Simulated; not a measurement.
# RuHg2Cl6, r2SCAN: a self-consistent calculation at fixed positions

Program: an electronic-structure code (development build), plane waves with its own PAW datasets. The cell is a known structure type with other elements put in, at an estimated volume. It was generated, and needn't be a real material.

## Input

Lengths are in Å, energies in eV and positions fractional. Keys for the starting density, mixing and convergence are left out.

```yaml
crystal:
  lattice:
    - [0.0, 4.86405, 4.86405]
    - [4.86405, 0.0, 4.86405]
    - [4.86405, 4.86405, 0.0]
  atoms:
    - { symbol: Ru, position: [0.0, 0.0, 0.0] }
    - { symbol: Hg, position: [0.25, 0.25, 0.25] }
    - { symbol: Hg, position: [0.75, 0.75, 0.75] }
    - { symbol: Cl, position: [0.765, 0.235, 0.235] }
    - { symbol: Cl, position: [0.235, 0.765, 0.235] }
    - { symbol: Cl, position: [0.235, 0.765, 0.765] }
    - { symbol: Cl, position: [0.765, 0.235, 0.765] }
    - { symbol: Cl, position: [0.235, 0.235, 0.765] }
    - { symbol: Cl, position: [0.765, 0.765, 0.235] }
kpoints:
  mp_grid: { grid: [3, 3, 3], shift: [0.0, 0.0, 0.0] }
magnetization:
  spin_polarized: false
scf:
  occupations: { method: gaussian, width: 0.0147 }
  lower_state_search: "off"
hamiltonian:
  pseudopotentials: { kind: paw }
  xc: r2scan
basis:
  ecutwfc: 500
```

## Result

- Free energy: -40051.9651 eV per cell, -4450.2183 eV per atom (its zero depends on the PAW datasets)
- Energy extrapolated to zero smearing: -40051.9625 eV per cell
- Valence electrons: 98
- k-points at the start of the run: 4
- Spin: not polarised

Electrons near each atom are the smooth valence density's integral over a sphere (radii in Å: Ru 1.40, Hg 1.40, Cl 1.28). The spheres may overlap, only waves up to 11 Å⁻¹ are summed, and the values aren't ionic charges.

| Atom | Electrons |
|---|---|
| Ru 1 | 15.40 |
| Hg 2 | 18.28 |
| Hg 3 | 18.28 |
| Cl 4 | 6.21 |
| Cl 5 | 6.21 |
| Cl 6 | 6.21 |
| Cl 7 | 6.21 |
| Cl 8 | 6.21 |
| Cl 9 | 6.21 |

Long-wave Fourier components of the smooth valence density, as its integral over the cell times exp(-iG·r), in electrons:

| h k l | d, Å | Re | Im |
|---|---|---|---|
| 0 0 1 | 5.617 | 16.7 | 0.00 |
| 0 1 0 | 5.617 | 16.7 | 0.00 |
| 1 0 0 | 5.617 | 16.7 | 0.00 |
| 1 1 1 | 5.617 | 16.7 | 0.00 |
| 0 1 1 | 4.864 | -9.04 | 0.00 |
| 1 0 1 | 4.864 | -9.04 | 0.00 |
| 1 1 0 | 4.864 | -9.04 | 0.00 |
| 0 1 -1 | 3.439 | 30.2 | 0.00 |
| 1 0 -1 | 3.439 | 30.2 | 0.00 |
| 1 1 2 | 3.439 | 30.2 | 0.00 |
| 1 2 1 | 3.439 | 30.2 | 0.00 |
| 1 -1 0 | 3.439 | 30.2 | 0.00 |
| 2 1 1 | 3.439 | 30.2 | 0.00 |
| 0 1 2 | 2.933 | 8.71 | 0.00 |

This state isn't known to be the ground state.
